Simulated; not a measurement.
# S2KCr, r2SCAN: a self-consistent calculation at fixed positions

Program: an electronic-structure code (development build), plane waves with its own PAW datasets. The cell matches entry 1538538 of the Crystallography Open Database, at 0.978 times its volume per atom.

## Input

Lengths are in Å, energies in eV and positions fractional. Keys for the starting density, mixing and convergence are left out.

```yaml
crystal:
  lattice:
    - [3.590869, 0.0, 0.0]
    - [-1.795435, 3.109784, 0.0]
    - [0.0, -2.073186, 7.000438]
  atoms:
    - { symbol: S, position: [0.276, 0.552, 0.828] }
    - { symbol: S, position: [0.724, 0.448, 0.172] }
    - { symbol: K, position: [0.5, 0.0, 0.5] }
    - { symbol: Cr, position: [0.0, 0.0, 0.0] }
kpoints:
  mp_grid: { grid: [6, 6, 3], shift: [0.0, 0.5, 0.5] }
magnetization:
  spin_polarized: false
scf:
  occupations: { method: methfessel_paxton, width: 0.0239 }
  lower_state_search: "off"
hamiltonian:
  pseudopotentials: { kind: paw }
  xc: r2scan
basis:
  ecutwfc: 500
```

## Result

- Free energy: -6739.5382 eV per cell, -1684.8845 eV per atom (its zero depends on the PAW datasets)
- Energy extrapolated to zero smearing: -6739.5383 eV per cell
- Valence electrons: 35
- k-points at the start of the run: 33
- Spin: not polarised

Electrons near each atom are the smooth valence density's integral over a sphere (radii in Å: S 1.32, K 1.40, Cr 1.40). The spheres may overlap, only waves up to 11 Å⁻¹ are summed, and the values aren't ionic charges.

| Atom | Electrons |
|---|---|
| S 1 | 5.47 |
| S 2 | 5.47 |
| K 3 | 7.89 |
| Cr 4 | 13.46 |

Long-wave Fourier components of the smooth valence density, as its integral over the cell times exp(-iG·r), in electrons:

| h k l | d, Å | Re | Im |
|---|---|---|---|
| 0 0 1 | 7.000 | 9.92 | 0.00 |
| 0 0 2 | 3.500 | 12.0 | 0.00 |
| 0 1 -1 | 3.076 | 3.45 | 0.00 |
| 1 0 0 | 3.076 | 3.44 | 0.00 |
| 1 -1 0 | 3.076 | 3.44 | 0.00 |
| 1 0 -1 | 2.982 | 9.33 | 0.00 |
| 1 -1 1 | 2.982 | 9.33 | 0.00 |
| 0 1 0 | 2.982 | 9.33 | 0.00 |
| 1 0 1 | 2.676 | 16.5 | 0.00 |
| 1 -1 -1 | 2.676 | 16.5 | 0.00 |
| 0 1 -2 | 2.676 | 16.5 | 0.00 |
| 1 0 -2 | 2.499 | 1.42 | 0.00 |
| 0 1 1 | 2.499 | 1.41 | 0.00 |
| 1 -1 2 | 2.499 | 1.42 | 0.00 |

This state isn't known to be the ground state.
